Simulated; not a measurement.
# OI2, PBE: a self-consistent calculation at fixed positions

Program: an electronic-structure code (development build), plane waves with its own PAW datasets. The cell is a known structure type with other elements put in, then strained and with its atoms displaced. It was generated, and needn't be a real material.

## Input

Lengths are in Å, energies in eV and positions fractional. Keys for the starting density, mixing and convergence are left out.

```yaml
crystal:
  lattice:
    - [2.044952, 3.532446, -0.002672]
    - [-2.032567, 3.525296, 0.004059]
    - [-0.010457, 0.001244, 6.3463]
  atoms:
    - { symbol: O, position: [0.016908, 0.956871, 0.032959] }
    - { symbol: I, position: [0.398965, 0.37959, 0.266599] }
    - { symbol: I, position: [0.655089, 0.62287, 0.706483] }
kpoints:
  mp_grid: { grid: [5, 5, 3], shift: [0.0, 0.0, 0.5] }
magnetization:
  spin_polarized: false
scf:
  occupations: { method: fermi_dirac }
  lower_state_search: "off"
hamiltonian:
  pseudopotentials: { kind: paw }
  xc: pbe
basis:
  ecutwfc: 420
```

## Result

- Free energy: -15588.2421 eV per cell, -5196.0807 eV per atom (its zero depends on the PAW datasets)
- Energy extrapolated to zero smearing: -15588.1689 eV per cell
- Valence electrons: 40
- k-points at the start of the run: 38
- Spin: not polarised

Electrons near each atom are the smooth valence density's integral over a sphere (radii in Å: O 0.95, I 1.40). The spheres may overlap, only waves up to 11 Å⁻¹ are summed, and the values aren't ionic charges.

| Atom | Electrons |
|---|---|
| O 1 | 5.22 |
| I 2 | 14.77 |
| I 3 | 14.86 |

Long-wave Fourier components of the smooth valence density, as its integral over the cell times exp(-iG·r), in electrons:

| h k l | d, Å | Re | Im |
|---|---|---|---|
| 0 0 1 | 6.346 | -0.02 | -1.53 |
| 1 0 0 | 3.536 | -10.7 | 2.17 |
| 1 1 0 | 3.529 | 4.73 | 0.63 |
| 0 1 0 | 3.525 | -11.7 | 1.42 |
| 0 0 2 | 3.173 | -15.2 | -5.15 |
| 1 0 -1 | 3.092 | 21.1 | -3.87 |
| 0 1 1 | 3.086 | -6.66 | -0.58 |
| 1 0 1 | 3.085 | -7.56 | -0.36 |
| 1 1 1 | 3.085 | 24.4 | -2.03 |
| 1 1 -1 | 3.084 | -15.2 | 6.83 |
| 0 1 -1 | 3.078 | 20.6 | 0.48 |
| 1 0 -2 | 2.365 | 9.00 | -0.90 |
| 0 1 2 | 2.362 | 18.0 | 1.85 |
| 1 1 2 | 2.360 | -2.56 | -0.72 |

This state isn't known to be the ground state.
